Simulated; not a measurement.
# K2H8Al2, PBE: a self-consistent calculation at fixed positions

Program: an electronic-structure code (development build), plane waves with its own PAW datasets. The cell is a slab in vacuum. It was generated, and needn't be a real material.

## Input

Lengths are in Å, energies in eV and positions fractional. Keys for the starting density, mixing and convergence are left out.

```yaml
crystal:
  lattice:
    - [5.294469, 0.0, 0.0]
    - [2.677481, -6.655356, 0.0]
    - [0.0, 0.0, 14.521324]
  atoms:
    - { symbol: K, position: [0.272817, 0.969044, 0.259362] }
    - { symbol: K, position: [0.494641, 0.432546, 0.17326] }
    - { symbol: H, position: [0.839782, 0.053442, 0.15888] }
    - { symbol: H, position: [0.14625, 0.682222, 0.27904] }
    - { symbol: H, position: [0.557358, 0.186533, 0.320107] }
    - { symbol: H, position: [0.759848, 0.484916, 0.01456] }
    - { symbol: H, position: [0.966579, 0.36795, 0.287389] }
    - { symbol: H, position: [0.623356, 0.73221, 0.179227] }
    - { symbol: H, position: [0.260917, 0.191109, 0.126937] }
    - { symbol: H, position: [0.222594, 0.642265, 0.090785] }
    - { symbol: Al, position: [0.876549, 0.818208, 0.104356] }
    - { symbol: Al, position: [0.084207, 0.233909, 0.009182] }
kpoints:
  mp_grid: { grid: [4, 3, 1], shift: [0.5, 0.5, 0.0] }
magnetization:
  spin_polarized: false
scf:
  occupations: { method: fermi_dirac }
  lower_state_search: "off"
hamiltonian:
  pseudopotentials: { kind: paw }
  xc: pbe
basis:
  ecutwfc: 420
```

## Result

- Free energy: -4268.9255 eV per cell, -355.7438 eV per atom (its zero depends on the PAW datasets)
- Energy extrapolated to zero smearing: -4268.8384 eV per cell
- Valence electrons: 32
- k-points at the start of the run: 6
- Spin: not polarised

Electrons near each atom are the smooth valence density's integral over a sphere (radii in Å: K 1.40, H 0.66, Al 1.40). The spheres may overlap, only waves up to 11 Å⁻¹ are summed, and the values aren't ionic charges.

| Atom | Electrons |
|---|---|
| K 1 | 7.87 |
| K 2 | 7.90 |
| H 3 | 0.61 |
| H 4 | 0.54 |
| H 5 | 0.50 |
| H 6 | 0.58 |
| H 7 | 0.47 |
| H 8 | 0.60 |
| H 9 | 0.61 |
| H 10 | 0.63 |
| Al 11 | 1.75 |
| Al 12 | 1.65 |

Long-wave Fourier components of the smooth valence density, as its integral over the cell times exp(-iG·r), in electrons:

| h k l | d, Å | Re | Im |
|---|---|---|---|
| 0 0 1 | 14.521 | 11.0 | -24.2 |
| 0 0 2 | 7.261 | -11.8 | -9.94 |
| 0 1 0 | 6.655 | 0.39 | -2.21 |
| 0 1 1 | 6.050 | -4.07 | -2.95 |
| 0 1 -1 | 6.050 | -2.80 | 0.06 |
| 1 1 0 | 4.927 | 5.31 | -3.54 |
| 1 0 0 | 4.912 | -4.92 | -6.55 |
| 0 1 2 | 4.906 | -4.07 | 4.09 |
| 0 1 -2 | 4.906 | -3.19 | -5.59 |
| 0 0 3 | 4.840 | -4.64 | 6.09 |
| 1 1 1 | 4.666 | -0.44 | -4.65 |
| 1 1 -1 | 4.666 | 4.46 | 5.52 |
| 1 0 1 | 4.653 | -7.36 | 6.11 |
| 1 0 -1 | 4.653 | 5.46 | -5.31 |

This state isn't known to be the ground state.
